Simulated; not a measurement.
# Ag4I3Br, PBE: a self-consistent calculation at fixed positions

Program: an electronic-structure code (development build), plane waves with its own PAW datasets. The cell is a crystal's, with a point defect. It was generated, and needn't be a real material.

## Input

Lengths are in Å, energies in eV and positions fractional. Keys for the starting density, mixing and convergence are left out.

```yaml
crystal:
  lattice:
    - [4.452764, -0.001116, 0.027648]
    - [-2.227348, 3.802108, -0.020278]
    - [0.090372, -0.024361, 14.824427]
  atoms:
    - { symbol: Ag, position: [0.016547, 0.984721, 0.245346] }
    - { symbol: Ag, position: [0.971941, 0.982959, 0.739473] }
    - { symbol: Ag, position: [0.328286, 0.622617, 0.991707] }
    - { symbol: Ag, position: [0.647278, 0.349548, 0.499731] }
    - { symbol: I, position: [0.356541, 0.687312, 0.820104] }
    - { symbol: I, position: [0.642581, 0.309059, 0.311314] }
    - { symbol: I, position: [0.98414, 0.975356, 0.444947] }
    - { symbol: Br, position: [0.98037, 0.949521, 0.948378] }
kpoints:
  mp_grid: { grid: [5, 5, 2], shift: [0.5, 0.5, 0.5] }
magnetization:
  spin_polarized: false
scf:
  occupations: { method: fermi_dirac }
  lower_state_search: "off"
hamiltonian:
  pseudopotentials: { kind: paw }
  xc: pbe
basis:
  ecutwfc: 420
```

## Result

- Free energy: -55681.0714 eV per cell, -6960.1339 eV per atom (its zero depends on the PAW datasets)
- Energy extrapolated to zero smearing: -55681.0710 eV per cell
- Valence electrons: 134
- k-points at the start of the run: 25
- Spin: not polarised

Electrons near each atom are the smooth valence density's integral over a sphere (radii in Å: Ag 1.40, I 1.40, Br 1.40). The spheres may overlap, only waves up to 11 Å⁻¹ are summed, and the values aren't ionic charges.

| Atom | Electrons |
|---|---|
| Ag 1 | 18.06 |
| Ag 2 | 17.97 |
| Ag 3 | 18.09 |
| Ag 4 | 18.16 |
| I 5 | 15.23 |
| I 6 | 15.24 |
| I 7 | 15.27 |
| Br 8 | 6.19 |

Long-wave Fourier components of the smooth valence density, as its integral over the cell times exp(-iG·r), in electrons:

| h k l | d, Å | Re | Im |
|---|---|---|---|
| 0 0 1 | 14.823 | -9.05 | -2.91 |
| 0 0 2 | 7.412 | -4.11 | 34.6 |
| 0 0 3 | 4.941 | -3.33 | -2.81 |
| 1 -1 0 | 3.843 | 24.7 | -3.16 |
| 1 0 0 | 3.841 | 14.2 | 1.52 |
| 0 1 0 | 3.801 | 16.7 | 4.31 |
| 1 -1 1 | 3.731 | -31.5 | 33.1 |
| 1 0 1 | 3.727 | 7.52 | -35.5 |
| 1 0 -1 | 3.711 | -20.3 | -29.3 |
| 1 -1 -1 | 3.709 | 15.5 | 37.9 |
| 0 0 4 | 3.706 | 58.2 | 0.39 |
| 0 1 -1 | 3.685 | 10.4 | 33.1 |
| 0 1 1 | 3.679 | -30.7 | 26.1 |
| 1 -1 2 | 3.429 | -17.3 | -0.36 |

This state isn't known to be the ground state.
